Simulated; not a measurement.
# LuO, B3LYP5: a self-consistent calculation at fixed positions

Program: an electronic-structure code (development build), plane waves with its own PAW datasets. The cell is a known structure type with other elements put in, then strained and with its atoms displaced. It was generated, and needn't be a real material.

## Input

Lengths are in Å, energies in eV and positions fractional. Keys for the starting density, mixing and convergence are left out.

```yaml
crystal:
  lattice:
    - [0.049893, 2.411163, 2.413032]
    - [2.444595, 0.005598, 2.457327]
    - [2.413569, 2.424431, 0.036625]
  atoms:
    - { symbol: Lu, position: [0.056284, 0.992393, 0.977567] }
    - { symbol: O, position: [0.518414, 0.491652, 0.492458] }
kpoints:
  mp_grid: { grid: [4, 4, 4], shift: [0, 0, 0] }
magnetization:
  spin_polarized: false
scf:
  occupations: { method: fermi_dirac }
hamiltonian:
  pseudopotentials: { kind: paw }
  xc: b3lyp5
basis:
  ecutwfc: 420
```

## Result

The hybrid ran on the mesh above. Its free energy and density were then corrected to a 7×6×6 mesh, by adding the change that a BLYP run showed between the two meshes.

- Free energy: -15307.8008 eV per cell, -7653.9004 eV per atom (its zero depends on the PAW datasets)
- Valence electrons: 31
- k-points at the start of the run: 36
- Spin: not polarised

Electrons near each atom are the smooth valence density's integral over a sphere (radii in Å: Lu 1.40, O 0.95). The spheres may overlap, only waves up to 11 Å⁻¹ are summed, and the values aren't ionic charges.

| Atom | Electrons |
|---|---|
| Lu 1 | 23.03 |
| O 2 | 5.70 |

Long-wave Fourier components of the smooth valence density, as the integral over the cell of the density times exp(-iG·r), in electrons:

| h k l | d, Å | Re | Im |
|---|---|---|---|
| 1 1 1 | 2.820 | 12.1 | -2.66 |
| 0 1 0 | 2.812 | 12.2 | 0.57 |
| 0 0 1 | 2.764 | 12.0 | 2.10 |
| 1 0 0 | 2.744 | 11.1 | -5.16 |
| 1 1 0 | 2.416 | 18.0 | -4.73 |
| 1 0 1 | 2.415 | 18.3 | -3.40 |
| 0 1 1 | 2.403 | 18.3 | 3.16 |
| 1 2 1 | 1.733 | 12.9 | -1.15 |
| 0 1 -1 | 1.711 | 12.7 | -0.96 |
| 1 1 2 | 1.710 | 12.8 | -0.17 |
| 2 1 1 | 1.705 | 11.3 | -5.44 |
| 1 -1 0 | 1.697 | 11.8 | -4.41 |
| 1 0 -1 | 1.676 | 11.1 | -5.16 |
| 1 2 0 | 1.470 | 6.31 | -2.09 |

This state isn't known to be the ground state.
